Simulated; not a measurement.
# TiK2F6, PBE +U: a self-consistent calculation at fixed positions

Program: an electronic-structure code (development build), plane waves with its own PAW datasets. The cell is a known structure type with other elements put in, at an estimated volume. It was generated, and needn't be a real material.

## Input

Lengths are in Å, energies in eV and positions fractional. Keys for the starting density, mixing and convergence are left out.

```yaml
crystal:
  lattice:
    - [6.043553, 0.0, 0.0]
    - [-3.021777, 5.233875, 0.0]
    - [0.0, 0.0, 4.867526]
  atoms:
    - { symbol: Ti, position: [0.0, 0.0, 0.0] }
    - { symbol: K, position: [0.6667, 0.3333, 0.3072] }
    - { symbol: K, position: [0.3333, 0.6667, 0.6928] }
    - { symbol: F, position: [0.144, 0.856, 0.2083] }
    - { symbol: F, position: [0.144, 0.288, 0.2083] }
    - { symbol: F, position: [0.712, 0.856, 0.2083] }
    - { symbol: F, position: [0.856, 0.144, 0.7917] }
    - { symbol: F, position: [0.288, 0.144, 0.7917] }
    - { symbol: F, position: [0.856, 0.712, 0.7917] }
kpoints:
  mp_grid: { grid: [4, 4, 4], shift: [0.0, 0.0, 0.5] }
magnetization:
  spin_polarized: false
scf:
  occupations: { method: fermi_dirac }
  lower_state_search: "off"
hamiltonian:
  pseudopotentials: { kind: paw }
  xc: pbe
  hubbard:
    projectors: all-electron-ortho-atomic
    sites: [{ species: Ti, l: d, u: 7.39, j: 0.9 }]
basis:
  ecutwfc: 420
```

## Result

- Free energy: -10432.3800 eV per cell, -1159.1533 eV per atom (its zero depends on the PAW datasets)
- Energy extrapolated to zero smearing: -10432.3800 eV per cell
- Valence electrons: 72
- k-points at the start of the run: 20
- Spin: not polarised

Electrons near each atom are the smooth valence density's integral over a sphere (radii in Å: Ti 1.40, K 1.40, F 0.96). The spheres may overlap, only waves up to 11 Å⁻¹ are summed, and the values aren't ionic charges.

| Atom | Electrons |
|---|---|
| Ti 1 | 13.13 |
| K 2 | 7.77 |
| K 3 | 7.77 |
| F 4 | 6.77 |
| F 5 | 6.77 |
| F 6 | 6.77 |
| F 7 | 6.77 |
| F 8 | 6.77 |
| F 9 | 6.77 |

Eigenvalues of the Hubbard occupation matrices (for one spin):

- Ti 1 3d: 0.14 0.14 0.14 0.26 0.26

Long-wave Fourier components of the smooth valence density, as its integral over the cell times exp(-iG·r), in electrons:

| h k l | d, Å | Re | Im |
|---|---|---|---|
| 0 1 0 | 5.234 | 15.6 | 0.00 |
| 1 0 0 | 5.234 | 15.6 | 0.00 |
| 1 -1 0 | 5.234 | 15.6 | 0.00 |
| 0 0 1 | 4.867 | 14.5 | 0.00 |
| 0 1 1 | 3.564 | 10.5 | 0.00 |
| 0 1 -1 | 3.564 | 15.4 | 0.00 |
| 1 0 1 | 3.564 | 15.4 | 0.00 |
| 1 0 -1 | 3.564 | 10.5 | 0.00 |
| 1 -1 1 | 3.564 | 10.5 | 0.00 |
| 1 -1 -1 | 3.564 | 15.4 | 0.00 |
| 1 1 0 | 3.022 | 8.10 | 0.00 |
| 1 -2 0 | 3.022 | 8.10 | 0.00 |
| 2 -1 0 | 3.022 | 8.10 | 0.00 |
| 0 2 0 | 2.617 | -12.0 | 0.00 |

This state isn't known to be the ground state.
